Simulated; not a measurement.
# Cs2Mg2O4, r2SCAN: a self-consistent calculation at fixed positions

Program: an electronic-structure code (development build), plane waves with its own PAW datasets. The cell is a known structure type with other elements put in, then strained and with its atoms displaced. It was generated, and needn't be a real material.

## Input

Lengths are in Å, energies in eV and positions fractional. Keys for the starting density, mixing and convergence are left out.

```yaml
crystal:
  lattice:
    - [1.907864, 3.227178, 0.016351]
    - [-1.8276, 3.180837, -0.024605]
    - [0.159389, -0.018545, 14.166595]
  atoms:
    - { symbol: Cs, position: [0.343097, 0.29152, 0.254871] }
    - { symbol: Cs, position: [0.640915, 0.716685, 0.739294] }
    - { symbol: Mg, position: [0.02927, 0.002689, 0.994704] }
    - { symbol: Mg, position: [0.985362, 0.947231, 0.505397] }
    - { symbol: O, position: [0.333941, 0.337917, 0.599935] }
    - { symbol: O, position: [0.70834, 0.671989, 0.094578] }
    - { symbol: O, position: [0.365744, 0.251958, 0.924741] }
    - { symbol: O, position: [0.668449, 0.668652, 0.4149] }
kpoints:
  mp_grid: { grid: [6, 6, 2], shift: [0.5, 0.5, 0.5] }
magnetization:
  spin_polarized: false
scf:
  occupations: { method: fermi_dirac }
  lower_state_search: "off"
hamiltonian:
  pseudopotentials: { kind: paw }
  xc: r2scan
basis:
  ecutwfc: 500
```

## Result

- Free energy: -17498.2130 eV per cell, -2187.2766 eV per atom (its zero depends on the PAW datasets)
- Energy extrapolated to zero smearing: -17498.0034 eV per cell
- Valence electrons: 62
- k-points at the start of the run: 36
- Spin: not polarised

Electrons near each atom are the smooth valence density's integral over a sphere (radii in Å: Cs 1.40, Mg 1.40, O 0.95). The spheres may overlap, only waves up to 11 Å⁻¹ are summed, and the values aren't ionic charges.

| Atom | Electrons |
|---|---|
| Cs 1 | 6.70 |
| Cs 2 | 6.71 |
| Mg 3 | 8.67 |
| Mg 4 | 8.58 |
| O 5 | 5.48 |
| O 6 | 5.41 |
| O 7 | 5.47 |
| O 8 | 5.45 |

Long-wave Fourier components of the smooth valence density, as its integral over the cell times exp(-iG·r), in electrons:

| h k l | d, Å | Re | Im |
|---|---|---|---|
| 0 0 1 | 14.164 | -0.54 | 0.48 |
| 0 0 2 | 7.082 | 14.2 | -1.64 |
| 0 0 3 | 4.721 | 3.19 | 1.56 |
| 0 0 4 | 3.541 | 10.6 | 3.13 |
| 1 0 0 | 3.262 | 0.96 | 0.18 |
| 1 1 0 | 3.203 | -2.45 | 1.57 |
| 0 1 0 | 3.192 | 5.28 | 1.76 |
| 1 0 1 | 3.191 | 3.48 | -2.43 |
| 1 0 -1 | 3.166 | -3.06 | -0.92 |
| 0 1 -1 | 3.127 | 0.10 | -5.19 |
| 1 1 -1 | 3.126 | 1.42 | -4.89 |
| 1 1 1 | 3.122 | -4.03 | -3.21 |
| 0 1 1 | 3.100 | 5.06 | -2.09 |
| 1 0 2 | 2.983 | 13.5 | -1.13 |

This state isn't known to be the ground state.
